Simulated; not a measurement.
# YAs2Rb, r2SCANh: a self-consistent calculation at fixed positions

Program: an electronic-structure code (development build), plane waves with its own PAW datasets. The cell is a known structure type with other elements put in, at an estimated volume. It was generated, and needn't be a real material.

## Input

Lengths are in Å, energies in eV and positions fractional. Keys for the starting density, mixing and convergence are left out.

```yaml
crystal:
  lattice:
    - [2.00133, 3.466401, 0.0]
    - [-2.00133, 3.466401, 0.0]
    - [0.0, -2.310934, 7.549897]
  atoms:
    - { symbol: "Y", position: [0.5, 0.5, 0.5] }
    - { symbol: As, position: [0.2309, 0.2309, 0.6927] }
    - { symbol: As, position: [0.7691, 0.7691, 0.3073] }
    - { symbol: Rb, position: [0.0, 0.0, 0.0] }
kpoints:
  mp_grid: { grid: [3, 3, 2], shift: [0, 0, 0] }
magnetization:
  spin_polarized: false
scf:
  occupations: { method: fermi_dirac }
hamiltonian:
  pseudopotentials: { kind: paw }
  xc: r2scanh
basis:
  ecutwfc: 500
```

## Result

The hybrid ran on the mesh above. Its free energy and density were then corrected to a 5×5×3 mesh, by adding the change that an r2SCAN run showed between the two meshes.

- Free energy: -16868.1611 eV per cell, -4217.0403 eV per atom (its zero depends on the PAW datasets)
- Valence electrons: 50
- k-points at the start of the run: 8
- Spin: not polarised

Electrons near each atom are the smooth valence density's integral over a sphere (radii in Å: Y 1.40, As 1.40, Rb 1.40). The spheres may overlap, only waves up to 11 Å⁻¹ are summed, and the values aren't ionic charges.

| Atom | Electrons |
|---|---|
| Y 1 | 9.10 |
| As 2 | 14.14 |
| As 3 | 14.14 |
| Rb 4 | 7.54 |

Long-wave Fourier components of the smooth valence density, as its integral over the cell times exp(-iG·r), in electrons:

| h k l | d, Å | Re | Im |
|---|---|---|---|
| 0 0 1 | 7.550 | -11.7 | 0.00 |
| 0 0 2 | 3.775 | -5.54 | 0.00 |
| 0 1 0 | 3.426 | 1.49 | 0.00 |
| 1 0 0 | 3.426 | 1.49 | 0.00 |
| 1 1 -1 | 3.426 | 1.49 | 0.00 |
| 0 1 -1 | 3.315 | -10.3 | 0.00 |
| 1 0 -1 | 3.315 | -10.3 | 0.00 |
| 1 1 0 | 3.315 | -10.3 | 0.00 |
| 0 1 1 | 2.956 | 27.0 | 0.00 |
| 1 0 1 | 2.956 | 27.0 | 0.00 |
| 1 1 -2 | 2.956 | 27.0 | 0.00 |
| 0 1 -2 | 2.753 | 9.71 | 0.00 |
| 1 0 -2 | 2.753 | 9.71 | 0.00 |
| 1 1 1 | 2.753 | 9.71 | 0.00 |

This state isn't known to be the ground state.
